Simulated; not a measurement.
# Se4CrV2, PBE: a self-consistent calculation at fixed positions

Program: an electronic-structure code (development build), plane waves with its own PAW datasets. The cell is disordered. It was generated, and needn't be a real material.

## Input

Lengths are in Å, energies in eV and positions fractional. Keys for the starting density, mixing and convergence are left out.

```yaml
crystal:
  lattice:
    - [4.874713, 0.060324, -0.067375]
    - [0.226725, 5.444983, 1.156931]
    - [0.486606, -0.467121, 4.861527]
  atoms:
    - { symbol: Se, position: [0.413607, 0.47051, 0.645003] }
    - { symbol: Se, position: [0.662598, 0.374984, 0.100476] }
    - { symbol: Cr, position: [0.666805, 0.898942, 0.098098] }
    - { symbol: Se, position: [0.903622, 0.620528, 0.689948] }
    - { symbol: Se, position: [0.661679, 0.069802, 0.5781] }
    - { symbol: V, position: [0.178392, 0.120619, 0.33458] }
    - { symbol: V, position: [0.175417, 0.637484, 0.153608] }
kpoints:
  mp_grid: { grid: [4, 3, 4], shift: [0.0, 0.0, 0.0] }
magnetization:
  spin_polarized: false
scf:
  occupations: { method: fermi_dirac }
  lower_state_search: "off"
hamiltonian:
  pseudopotentials: { kind: paw }
  xc: pbe
basis:
  ecutwfc: 420
```

## Result

- Free energy: -31074.0880 eV per cell, -4439.1554 eV per atom (its zero depends on the PAW datasets)
- Energy extrapolated to zero smearing: -31073.9172 eV per cell
- Valence electrons: 104
- k-points at the start of the run: 26
- Spin: not polarised

Electrons near each atom are the smooth valence density's integral over a sphere (radii in Å: Se 1.40, Cr 1.40, V 1.40). The spheres may overlap, only waves up to 11 Å⁻¹ are summed, and the values aren't ionic charges.

| Atom | Electrons |
|---|---|
| Se 1 | 15.14 |
| Se 2 | 15.15 |
| Cr 3 | 13.14 |
| Se 4 | 15.12 |
| Se 5 | 15.15 |
| V 6 | 11.77 |
| V 7 | 11.89 |

Long-wave Fourier components of the smooth valence density, as the integral over the cell of the density times exp(-iG·r), in electrons:

| h k l | d, Å | Re | Im |
|---|---|---|---|
| 0 1 0 | 5.529 | -10.4 | -0.71 |
| 0 0 1 | 4.859 | -3.93 | -3.22 |
| 1 0 0 | 4.854 | -11.1 | 14.7 |
| 0 1 1 | 3.873 | -10.9 | -4.90 |
| 1 1 0 | 3.723 | -1.40 | 23.2 |
| 1 0 1 | 3.579 | -9.79 | 5.18 |
| 1 -1 0 | 3.577 | -3.36 | -3.41 |
| 0 1 -1 | 3.461 | -1.31 | 20.8 |
| 1 0 -1 | 3.306 | 7.99 | 9.08 |
| 1 1 1 | 3.172 | -7.65 | -11.4 |
| 1 -1 -1 | 2.901 | -9.10 | -4.44 |
| 1 -1 1 | 2.860 | -4.65 | 0.46 |
| 1 1 -1 | 2.778 | 16.0 | 0.67 |
| 0 2 0 | 2.764 | 18.5 | -11.0 |

This state isn't known to be the ground state. Spin polarisation was switched off, and a magnetic state may lie much lower.
